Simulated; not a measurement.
# Al2N6Ti8, a composed functional: a self-consistent calculation at fixed positions

Program: an electronic-structure code (development build), plane waves with its own PAW datasets. The cell is strained, with displaced atoms. It was generated, and needn't be a real material.

## Input

Lengths are in Å, energies in eV and positions fractional. Keys for the starting density, mixing and convergence are left out.

```yaml
crystal:
  lattice:
    - [1.454263, 2.552914, 0.007002]
    - [-1.518223, 2.589841, 0.006741]
    - [0.002042, 0.062064, 23.216627]
  atoms:
    - { symbol: Al, position: [0.315785, 0.350467, 0.248327] }
    - { symbol: Al, position: [0.636714, 0.692824, 0.754283] }
    - { symbol: "N", position: [0.977864, 0.045476, 0.001752] }
    - { symbol: "N", position: [0.03814, 0.967901, 0.505128] }
    - { symbol: Ti, position: [0.003481, 0.008985, 0.154777] }
    - { symbol: Ti, position: [0.010112, 0.982958, 0.654384] }
    - { symbol: Ti, position: [0.00911, 0.985507, 0.343191] }
    - { symbol: Ti, position: [0.003379, 0.008042, 0.84751] }
    - { symbol: Ti, position: [0.327883, 0.329842, 0.057935] }
    - { symbol: Ti, position: [0.649355, 0.665611, 0.556396] }
    - { symbol: Ti, position: [0.349396, 0.300119, 0.443567] }
    - { symbol: Ti, position: [0.682141, 0.666635, 0.945835] }
    - { symbol: "N", position: [0.676806, 0.663914, 0.102311] }
    - { symbol: "N", position: [0.348688, 0.332314, 0.610506] }
    - { symbol: "N", position: [0.697852, 0.642572, 0.392571] }
    - { symbol: "N", position: [0.335514, 0.360283, 0.893221] }
kpoints:
  mp_grid: { grid: [7, 7, 1], shift: [0.0, 0.5, 0.0] }
magnetization:
  spin_polarized: false
scf:
  occupations: { method: fermi_dirac }
  lower_state_search: "off"
hamiltonian:
  pseudopotentials: { kind: paw }
  xc: { exchange: rpw86, correlation: lyp }
basis:
  ecutwfc: 420
```

## Result

- Free energy: -23624.0650 eV per cell, -1476.5041 eV per atom (its zero depends on the PAW datasets)
- Energy extrapolated to zero smearing: -23623.9904 eV per cell
- Valence electrons: 132
- k-points at the start of the run: 25
- Spin: not polarised

Electrons near each atom are the smooth valence density's integral over a sphere (radii in Å: Al 1.40, N 1.02, Ti 1.40). The spheres may overlap, only waves up to 11 Å⁻¹ are summed, and the values aren't ionic charges.

| Atom | Electrons |
|---|---|
| Al 1 | 2.27 |
| Al 2 | 2.23 |
| N 3 | 5.06 |
| N 4 | 5.06 |
| Ti 5 | 11.41 |
| Ti 6 | 11.66 |
| Ti 7 | 11.47 |
| Ti 8 | 11.64 |
| Ti 9 | 11.91 |
| Ti 10 | 11.75 |
| Ti 11 | 11.53 |
| Ti 12 | 11.64 |
| N 13 | 5.22 |
| N 14 | 5.20 |
| N 15 | 5.16 |
| N 16 | 5.19 |

Long-wave Fourier components of the smooth valence density, as its integral over the cell times exp(-iG·r), in electrons:

| h k l | d, Å | Re | Im |
|---|---|---|---|
| 0 0 1 | 23.216 | 0.54 | -0.18 |
| 0 0 2 | 11.608 | 27.0 | -0.73 |
| 0 0 3 | 7.739 | 0.76 | 0.60 |
| 0 0 4 | 5.804 | -27.0 | -1.20 |
| 0 0 5 | 4.643 | -0.82 | -0.52 |
| 0 0 6 | 3.869 | 8.85 | -0.44 |
| 0 0 7 | 3.317 | -0.66 | 0.13 |
| 0 0 8 | 2.902 | -9.23 | -0.04 |
| 0 1 0 | 2.601 | 12.9 | -0.29 |
| 0 1 1 | 2.586 | -3.47 | -2.07 |
| 0 1 -1 | 2.584 | 1.34 | -1.24 |
| 0 0 9 | 2.580 | 0.73 | 4.55 |
| 1 1 0 | 2.571 | 12.3 | -1.11 |
| 1 1 1 | 2.557 | 0.58 | 0.66 |

This state isn't known to be the ground state.
